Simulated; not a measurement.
# La2B3C4, a composed functional: a self-consistent calculation at fixed positions

Program: an electronic-structure code (development build), plane waves with its own PAW datasets. The cell is a crystal's, with a point defect. It was generated, and needn't be a real material.

## Input

Lengths are in Å, energies in eV and positions fractional. Keys for the starting density, mixing and convergence are left out.

```yaml
crystal:
  lattice:
    - [5.615695, -0.020624, 0.005713]
    - [-0.020624, 5.47345, 0.032804]
    - [0.004187, 0.02404, 4.058426]
  atoms:
    - { symbol: La, position: [0.003241, 0.997345, 0.005098] }
    - { symbol: La, position: [0.485842, 0.478359, 0.035407] }
    - { symbol: B, position: [0.371277, 0.85579, 0.493339] }
    - { symbol: B, position: [0.127967, 0.362251, 0.522153] }
    - { symbol: B, position: [0.862691, 0.633722, 0.498164] }
    - { symbol: C, position: [0.158573, 0.679892, 0.499429] }
    - { symbol: C, position: [0.360205, 0.15184, 0.494035] }
    - { symbol: C, position: [0.821541, 0.34836, 0.488239] }
    - { symbol: C, position: [0.662572, 0.841067, 0.496446] }
kpoints:
  mp_grid: { grid: [3, 4, 5], shift: [0.0, 0.5, 0.0] }
magnetization:
  spin_polarized: false
scf:
  occupations: { method: fermi_dirac, width: 0.05 }
  lower_state_search: "off"
hamiltonian:
  pseudopotentials: { kind: paw }
  xc: { exchange: { rpw86: 0.6, b88: 0.4 }, correlation: pbesol }
basis:
  ecutwfc: 420
```

## Result

- Free energy: -14100.1098 eV per cell, -1566.6789 eV per atom (its zero depends on the PAW datasets)
- Energy extrapolated to zero smearing: -14100.0845 eV per cell
- Valence electrons: 47
- k-points at the start of the run: 30
- Spin: not polarised

Electrons near each atom are the smooth valence density's integral over a sphere (radii in Å: La 1.40, B 1.15, C 1.06). The spheres may overlap, only waves up to 11 Å⁻¹ are summed, and the values aren't ionic charges.

| Atom | Electrons |
|---|---|
| La 1 | 8.20 |
| La 2 | 8.22 |
| B 3 | 3.63 |
| B 4 | 3.12 |
| B 5 | 3.55 |
| C 6 | 4.13 |
| C 7 | 3.78 |
| C 8 | 3.83 |
| C 9 | 3.85 |

Long-wave Fourier components of the smooth valence density, as its integral over the cell times exp(-iG·r), in electrons:

| h k l | d, Å | Re | Im |
|---|---|---|---|
| 1 0 0 | 5.616 | 0.90 | -1.92 |
| 0 1 0 | 5.473 | -1.15 | 1.21 |
| 0 0 1 | 4.058 | -6.28 | -1.84 |
| 1 -1 0 | 3.934 | 6.43 | -1.42 |
| 1 1 0 | 3.905 | 5.12 | -0.50 |
| 1 0 1 | 3.292 | -0.17 | 1.19 |
| 1 0 -1 | 3.286 | -0.55 | -0.94 |
| 0 1 1 | 3.279 | 0.77 | -1.26 |
| 0 1 -1 | 3.241 | 0.98 | -2.74 |
| 1 -1 -1 | 2.835 | 11.4 | 1.16 |
| 1 1 1 | 2.828 | 11.5 | 0.84 |
| 1 -1 1 | 2.815 | 10.6 | -0.27 |
| 2 0 0 | 2.808 | 2.84 | 1.59 |
| 1 1 -1 | 2.800 | 11.2 | 2.82 |

This state isn't known to be the ground state.
